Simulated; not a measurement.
# Y3Ga2Mg3, PBE: a self-consistent calculation at fixed positions

Program: an electronic-structure code (development build), plane waves with its own PAW datasets. The cell is a crystal's, with a point defect. It was generated, and needn't be a real material.

## Input

Lengths are in Å, energies in eV and positions fractional. Keys for the starting density, mixing and convergence are left out.

```yaml
crystal:
  lattice:
    - [3.542477, 6.371064, -0.101637]
    - [-3.803246, 6.521618, -0.057982]
    - [-0.026548, -0.056044, 4.609349]
  atoms:
    - { symbol: "Y", position: [0.563891, 0.407903, 0.492772] }
    - { symbol: "Y", position: [0.378261, 0.017891, 0.465524] }
    - { symbol: "Y", position: [0.977954, 0.556471, 0.550502] }
    - { symbol: Ga, position: [0.305803, 0.354687, 0.020052] }
    - { symbol: Ga, position: [0.988817, 0.047078, 0.541805] }
    - { symbol: Mg, position: [0.248592, 0.746242, 0.006383] }
    - { symbol: Mg, position: [0.771155, 0.960953, 0.024299] }
    - { symbol: Mg, position: [0.982317, 0.267428, 0.044069] }
kpoints:
  mp_grid: { grid: [3, 3, 4], shift: [0.5, 0.0, 0.5] }
magnetization:
  spin_polarized: false
scf:
  occupations: { method: fermi_dirac }
  lower_state_search: "off"
hamiltonian:
  pseudopotentials: { kind: paw }
  xc: pbe
basis:
  ecutwfc: 420
```

## Result

- Free energy: -24884.6317 eV per cell, -3110.5790 eV per atom (its zero depends on the PAW datasets)
- Energy extrapolated to zero smearing: -24884.5089 eV per cell
- Valence electrons: 89
- k-points at the start of the run: 18
- Spin: not polarised

Electrons near each atom are the smooth valence density's integral over a sphere (radii in Å: Y 1.40, Ga 1.40, Mg 1.40). The spheres may overlap, only waves up to 11 Å⁻¹ are summed, and the values aren't ionic charges.

| Atom | Electrons |
|---|---|
| Y 1 | 8.77 |
| Y 2 | 8.81 |
| Y 3 | 8.78 |
| Ga 4 | 12.06 |
| Ga 5 | 12.02 |
| Mg 6 | 8.89 |
| Mg 7 | 8.84 |
| Mg 8 | 8.99 |

Long-wave Fourier components of the smooth valence density, as its integral over the cell times exp(-iG·r), in electrons:

| h k l | d, Å | Re | Im |
|---|---|---|---|
| 0 1 0 | 6.493 | 4.58 | -13.5 |
| 1 1 0 | 6.441 | 6.15 | 5.66 |
| 1 0 0 | 6.269 | 12.1 | -10.9 |
| 0 0 1 | 4.608 | 2.72 | -2.06 |
| 1 1 -1 | 3.793 | -2.89 | 10.6 |
| 1 2 0 | 3.774 | 3.40 | -1.53 |
| 0 1 -1 | 3.761 | -1.50 | -0.07 |
| 0 1 1 | 3.755 | -7.07 | -1.34 |
| 1 0 -1 | 3.754 | 1.09 | -12.5 |
| 1 1 1 | 3.704 | -3.90 | 14.3 |
| 1 0 1 | 3.673 | -1.74 | -4.28 |
| 1 -1 0 | 3.670 | 6.46 | 8.28 |
| 2 1 0 | 3.642 | 1.78 | -6.43 |
| 0 2 0 | 3.247 | 9.44 | 8.84 |

This state isn't known to be the ground state.
